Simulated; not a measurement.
# Na5SCoO2, r2SCAN: a self-consistent calculation at fixed positions

Program: an electronic-structure code (development build), plane waves with its own PAW datasets. The cell is strained, with displaced atoms. It was generated, and needn't be a real material.

## Input

Lengths are in Å, energies in eV and positions fractional. Keys for the starting density, mixing and convergence are left out.

```yaml
crystal:
  lattice:
    - [4.567657, -0.011423, -0.004616]
    - [-0.011423, 4.573065, -0.003458]
    - [-0.008087, -0.006059, 8.035893]
  atoms:
    - { symbol: Na, position: [0.007495, 0.07098, 0.486838] }
    - { symbol: S, position: [0.520675, 0.433705, 0.490841] }
    - { symbol: Na, position: [0.02312, 0.541992, 0.287156] }
    - { symbol: Na, position: [0.491787, 0.032399, 0.257225] }
    - { symbol: Na, position: [0.050617, 0.542138, 0.75578] }
    - { symbol: Na, position: [0.537434, 0.943097, 0.751223] }
    - { symbol: Co, position: [0.045067, 0.997524, 0.993516] }
    - { symbol: O, position: [0.027952, 0.963872, 0.216967] }
    - { symbol: O, position: [0.950616, 0.003494, 0.786266] }
kpoints:
  mp_grid: { grid: [4, 4, 3], shift: [0.0, 0.0, 0.0] }
magnetization:
  spin_polarized: false
scf:
  occupations: { method: methfessel_paxton, width: 0.0797 }
  lower_state_search: "off"
hamiltonian:
  pseudopotentials: { kind: paw }
  xc: r2scan
basis:
  ecutwfc: 500
```

## Result

- Free energy: -14620.7315 eV per cell, -1624.5257 eV per atom (its zero depends on the PAW datasets)
- Energy extrapolated to zero smearing: -14620.7223 eV per cell
- Valence electrons: 80
- k-points at the start of the run: 26
- Spin: not polarised

Electrons near each atom are the smooth valence density's integral over a sphere (radii in Å: Na 1.40, S 1.32, Co 1.39, O 0.95). The spheres may overlap, only waves up to 11 Å⁻¹ are summed, and the values aren't ionic charges.

| Atom | Electrons |
|---|---|
| Na 1 | 8.40 |
| S 2 | 5.32 |
| Na 3 | 8.54 |
| Na 4 | 8.44 |
| Na 5 | 8.38 |
| Na 6 | 8.60 |
| Co 7 | 17.35 |
| O 8 | 5.71 |
| O 9 | 5.75 |

Long-wave Fourier components of the smooth valence density, as its integral over the cell times exp(-iG·r), in electrons:

| h k l | d, Å | Re | Im |
|---|---|---|---|
| 0 0 1 | 8.036 | 2.89 | -0.18 |
| 0 1 0 | 4.573 | 28.3 | 1.32 |
| 1 0 0 | 4.568 | 27.7 | -5.33 |
| 0 0 2 | 4.018 | -12.7 | 7.69 |
| 0 1 -1 | 3.977 | 17.7 | 5.10 |
| 1 0 -1 | 3.974 | 14.4 | -3.88 |
| 0 1 1 | 3.972 | 11.3 | 4.82 |
| 1 0 1 | 3.967 | 8.09 | -3.76 |
| 1 -1 0 | 3.240 | 4.20 | -1.43 |
| 1 1 0 | 3.224 | 5.17 | 2.52 |
| 0 1 -2 | 3.021 | 6.94 | -8.20 |
| 1 0 -2 | 3.020 | 8.72 | -6.94 |
| 0 1 2 | 3.016 | 7.37 | -9.61 |
| 1 0 2 | 3.014 | 8.74 | 2.29 |

This state isn't known to be the ground state.
